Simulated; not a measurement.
# Sn2Cd8, a composed functional: a self-consistent calculation at fixed positions

Program: an electronic-structure code (development build), plane waves with its own PAW datasets. The cell is a known structure type with other elements put in, at an estimated volume. It was generated, and needn't be a real material.

## Input

Lengths are in Å, energies in eV and positions fractional. Keys for the starting density, mixing and convergence are left out.

```yaml
crystal:
  lattice:
    - [0.0, 6.161462, 0.0]
    - [6.012041, -3.080731, 0.0]
    - [-0.207562, 3.080731, -10.348467]
  atoms:
    - { symbol: Sn, position: [0.9258, 0.75, 0.75] }
    - { symbol: Sn, position: [0.0742, 0.25, 0.25] }
    - { symbol: Cd, position: [0.9698, 0.4509, 0.8035] }
    - { symbol: Cd, position: [0.3224, 0.0491, 0.6965] }
    - { symbol: Cd, position: [0.0302, 0.5491, 0.1965] }
    - { symbol: Cd, position: [0.6776, 0.9509, 0.3035] }
    - { symbol: Cd, position: [0.7493, 0.6467, 0.5765] }
    - { symbol: Cd, position: [0.6791, 0.8533, 0.9235] }
    - { symbol: Cd, position: [0.2507, 0.3533, 0.4235] }
    - { symbol: Cd, position: [0.3209, 0.1467, 0.0765] }
kpoints:
  mp_grid: { grid: [4, 3, 2], shift: [0.5, 0.5, 0.0] }
magnetization:
  spin_polarized: false
scf:
  occupations: { method: fermi_dirac, width: 0.0904 }
  lower_state_search: "off"
hamiltonian:
  pseudopotentials: { kind: paw }
  xc: { exchange: r2scan, correlation: pbe }
basis:
  ecutwfc: 500
```

## Result

- Free energy: -78203.6328 eV per cell, -7820.3633 eV per atom (its zero depends on the PAW datasets)
- Energy extrapolated to zero smearing: -78203.5726 eV per cell
- Valence electrons: 188
- k-points at the start of the run: 12
- Spin: not polarised

Electrons near each atom are the smooth valence density's integral over a sphere (radii in Å: Sn 1.40, Cd 1.40). The spheres may overlap, only waves up to 11 Å⁻¹ are summed, and the values aren't ionic charges.

| Atom | Electrons |
|---|---|
| Sn 1 | 13.11 |
| Sn 2 | 13.11 |
| Cd 3 | 18.77 |
| Cd 4 | 18.76 |
| Cd 5 | 18.77 |
| Cd 6 | 18.76 |
| Cd 7 | 18.79 |
| Cd 8 | 18.79 |
| Cd 9 | 18.79 |
| Cd 10 | 18.79 |

Long-wave Fourier components of the smooth valence density, as its integral over the cell times exp(-iG·r), in electrons:

| h k l | d, Å | Re | Im |
|---|---|---|---|
| 1 0 0 | 5.312 | 24.2 | 0.00 |
| 1 -1 1 | 5.312 | 24.2 | 0.00 |
| 1 0 1 | 5.288 | -14.4 | 0.00 |
| 1 -1 0 | 5.288 | 14.4 | 0.00 |
| 0 1 -1 | 5.244 | 43.8 | 0.00 |
| 0 0 2 | 5.174 | -37.3 | 0.00 |
| 0 1 1 | 5.153 | -13.1 | 0.00 |
| 1 0 -1 | 4.312 | 19.2 | 0.00 |
| 1 -1 2 | 4.312 | -19.2 | 0.00 |
| 1 0 2 | 4.274 | -60.0 | 0.00 |
| 1 -1 -1 | 4.274 | -59.9 | 0.00 |
| 1 1 0 | 3.325 | -103 | 0.00 |
| 1 -2 1 | 3.325 | 103 | 0.00 |
| 1 0 -2 | 3.318 | -18.2 | 0.00 |

This state isn't known to be the ground state.
